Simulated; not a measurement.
# Mo4Se8Ga, PBE: a self-consistent calculation at fixed positions

Program: an electronic-structure code (development build), plane waves with its own PAW datasets. The cell is a known structure type with other elements put in, then strained and with its atoms displaced. It was generated, and needn't be a real material.

## Input

Lengths are in Å, energies in eV and positions fractional. Keys for the starting density, mixing and convergence are left out.

```yaml
crystal:
  lattice:
    - [-0.018418, 4.937369, 4.96851]
    - [4.988351, 0.009631, 4.940461]
    - [5.052886, 4.973855, -0.054904]
  atoms:
    - { symbol: Mo, position: [0.407588, 0.388122, 0.390732] }
    - { symbol: Mo, position: [0.81964, 0.389403, 0.411757] }
    - { symbol: Mo, position: [0.386482, 0.392529, 0.810175] }
    - { symbol: Mo, position: [0.394833, 0.813063, 0.410615] }
    - { symbol: Se, position: [0.639136, 0.624093, 0.63675] }
    - { symbol: Se, position: [0.085317, 0.629544, 0.640452] }
    - { symbol: Se, position: [0.644697, 0.629439, 0.099177] }
    - { symbol: Se, position: [0.638494, 0.108184, 0.612814] }
    - { symbol: Se, position: [0.141971, 0.125462, 0.138797] }
    - { symbol: Se, position: [0.58833, 0.140967, 0.12767] }
    - { symbol: Se, position: [0.130607, 0.133396, 0.607601] }
    - { symbol: Se, position: [0.120859, 0.5896, 0.137762] }
    - { symbol: Ga, position: [0.008595, 0.992734, 0.97615] }
kpoints:
  mp_grid: { grid: [3, 3, 3], shift: [0.5, 0.5, 0.5] }
magnetization:
  spin_polarized: false
scf:
  occupations: { method: fermi_dirac }
  lower_state_search: "off"
hamiltonian:
  pseudopotentials: { kind: paw }
  xc: pbe
basis:
  ecutwfc: 420
```

## Result

- Free energy: -67365.2446 eV per cell, -5181.9419 eV per atom (its zero depends on the PAW datasets)
- Energy extrapolated to zero smearing: -67365.1409 eV per cell
- Valence electrons: 197
- k-points at the start of the run: 14
- Spin: not polarised

Electrons near each atom are the smooth valence density's integral over a sphere (radii in Å: Mo 1.40, Se 1.40, Ga 1.40). The spheres may overlap, only waves up to 11 Å⁻¹ are summed, and the values aren't ionic charges.

| Atom | Electrons |
|---|---|
| Mo 1 | 12.97 |
| Mo 2 | 13.08 |
| Mo 3 | 12.96 |
| Mo 4 | 12.89 |
| Se 5 | 15.48 |
| Se 6 | 15.30 |
| Se 7 | 15.27 |
| Se 8 | 15.56 |
| Se 9 | 15.20 |
| Se 10 | 15.24 |
| Se 11 | 15.45 |
| Se 12 | 15.28 |
| Ga 13 | 12.52 |

Long-wave Fourier components of the smooth valence density, as the integral over the cell of the density times exp(-iG·r), in electrons:

| h k l | d, Å | Re | Im |
|---|---|---|---|
| 0 0 1 | 5.818 | -13.7 | -7.54 |
| 1 0 0 | 5.762 | -9.48 | -9.26 |
| 1 1 1 | 5.734 | -12.3 | 14.0 |
| 0 1 0 | 5.720 | -13.2 | -13.3 |
| 0 1 1 | 5.029 | 9.04 | 1.77 |
| 1 1 0 | 4.981 | 7.69 | -0.50 |
| 1 0 1 | 4.951 | 10.9 | 0.47 |
| 1 0 -1 | 3.569 | 13.4 | -5.80 |
| 1 1 2 | 3.544 | 12.6 | 5.28 |
| 0 1 -1 | 3.521 | 13.2 | 1.70 |
| 1 -1 0 | 3.512 | 13.0 | -6.97 |
| 1 2 1 | 3.510 | 12.7 | 0.49 |
| 2 1 1 | 3.502 | 13.8 | 2.22 |
| 0 1 2 | 3.049 | 17.6 | -7.28 |

This state isn't known to be the ground state.
